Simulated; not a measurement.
# Ru4Nd2, PBE: a self-consistent calculation at fixed positions

Program: an electronic-structure code (development build), plane waves with its own PAW datasets. The cell is disordered. It was generated, and needn't be a real material.

## Input

Lengths are in Å, energies in eV and positions fractional. Keys for the starting density, mixing and convergence are left out.

```yaml
crystal:
  lattice:
    - [4.879858, -0.834299, -0.547537]
    - [0.025153, 6.078962, 0.025021]
    - [0.606704, -0.292517, 4.176427]
  atoms:
    - { symbol: Ru, position: [0.693978, 0.575012, 0.936851] }
    - { symbol: Ru, position: [0.461485, 0.250376, 0.396011] }
    - { symbol: Ru, position: [0.415643, 0.661795, 0.438271] }
    - { symbol: Ru, position: [0.114441, 0.853821, 0.090367] }
    - { symbol: Nd, position: [0.154644, 0.3865, 0.927209] }
    - { symbol: Nd, position: [0.653107, 0.016107, 0.860874] }
kpoints:
  mp_grid: { grid: [4, 3, 4], shift: [0.5, 0.0, 0.0] }
magnetization:
  spin_polarized: false
scf:
  occupations: { method: fermi_dirac }
  lower_state_search: "off"
hamiltonian:
  pseudopotentials: { kind: paw }
  xc: pbe
basis:
  ecutwfc: 420
```

## Result

- Free energy: -38171.5537 eV per cell, -6361.9256 eV per atom (its zero depends on the PAW datasets)
- Energy extrapolated to zero smearing: -38171.1073 eV per cell
- Valence electrons: 92
- k-points at the start of the run: 24
- Spin: not polarised

Electrons near each atom are the smooth valence density's integral over a sphere (radii in Å: Ru 1.40, Nd 1.40). The spheres may overlap, only waves up to 11 Å⁻¹ are summed, and the values aren't ionic charges.

| Atom | Electrons |
|---|---|
| Ru 1 | 15.25 |
| Ru 2 | 15.15 |
| Ru 3 | 15.20 |
| Ru 4 | 15.03 |
| Nd 5 | 11.88 |
| Nd 6 | 11.82 |

Long-wave Fourier components of the smooth valence density, as its integral over the cell times exp(-iG·r), in electrons:

| h k l | d, Å | Re | Im |
|---|---|---|---|
| 0 1 0 | 5.987 | -8.68 | 6.86 |
| 1 0 0 | 4.911 | -18.8 | -6.21 |
| 0 0 1 | 4.219 | 14.7 | -2.82 |
| 1 -1 0 | 4.139 | 6.44 | -4.18 |
| 0 1 -1 | 3.547 | -0.79 | 8.73 |
| 1 1 0 | 3.528 | 5.08 | 5.74 |
| 0 1 1 | 3.358 | 3.93 | 5.01 |
| 1 0 1 | 3.255 | 7.69 | 11.0 |
| 1 0 -1 | 3.148 | 32.3 | 5.76 |
| 1 -1 1 | 3.061 | -9.74 | -8.12 |
| 0 2 0 | 2.993 | -3.48 | -1.92 |
| 1 -1 -1 | 2.858 | 12.4 | -5.20 |
| 1 -2 0 | 2.762 | -8.33 | -5.15 |
| 1 1 -1 | 2.720 | -9.38 | 6.16 |

This state isn't known to be the ground state.
